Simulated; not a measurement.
# YbS, LDA: a self-consistent calculation at fixed positions

Program: an electronic-structure code (development build), plane waves with its own PAW datasets. The cell is a known structure type with other elements put in, at an estimated volume. It was generated, and needn't be a real material.

## Input

Lengths are in Å, energies in eV and positions fractional. Keys for the starting density, mixing and convergence are left out.

```yaml
crystal:
  lattice:
    - [0.0, 2.745743, 2.745743]
    - [2.745743, 0.0, 2.745743]
    - [2.745743, 2.745743, 0.0]
  atoms:
    - { symbol: Yb, position: [0.0, 0.0, 0.0] }
    - { symbol: S, position: [0.5, 0.5, 0.5] }
kpoints:
  mp_grid: { grid: [6, 6, 6], shift: [0.0, 0.0, 0.0] }
magnetization:
  spin_polarized: false
scf:
  occupations: { method: cold, width: 0.024 }
  lower_state_search: "off"
hamiltonian:
  pseudopotentials: { kind: paw }
  xc: lda
basis:
  ecutwfc: 420
```

## Result

- Free energy: -14434.7762 eV per cell, -7217.3881 eV per atom (its zero depends on the PAW datasets)
- Energy extrapolated to zero smearing: -14434.7763 eV per cell
- Valence electrons: 30
- k-points at the start of the run: 16
- Spin: not polarised

Electrons near each atom are the smooth valence density's integral over a sphere (radii in Å: Yb 1.40, S 1.32). The spheres may overlap, only waves up to 11 Å⁻¹ are summed, and the values aren't ionic charges.

| Atom | Electrons |
|---|---|
| Yb 1 | 22.19 |
| S 2 | 5.46 |

Long-wave Fourier components of the smooth valence density, as its integral over the cell times exp(-iG·r), in electrons:

| h k l | d, Å | Re | Im |
|---|---|---|---|
| 1 1 1 | 3.171 | 14.1 | 0.00 |
| 0 0 1 | 3.171 | 14.1 | 0.00 |
| 0 1 0 | 3.171 | 14.1 | 0.00 |
| 1 0 0 | 3.171 | 14.1 | 0.00 |
| 0 1 1 | 2.746 | 17.8 | 0.00 |
| 1 0 1 | 2.746 | 17.8 | 0.00 |
| 1 1 0 | 2.746 | 17.8 | 0.00 |
| 1 1 2 | 1.942 | 12.2 | 0.00 |
| 1 -1 0 | 1.942 | 12.2 | 0.00 |
| 0 1 -1 | 1.942 | 12.2 | 0.00 |
| 1 0 -1 | 1.942 | 12.2 | 0.00 |
| 1 2 1 | 1.942 | 12.2 | 0.00 |
| 2 1 1 | 1.942 | 12.2 | 0.00 |
| 0 2 1 | 1.656 | 9.22 | 0.00 |

This state isn't known to be the ground state.
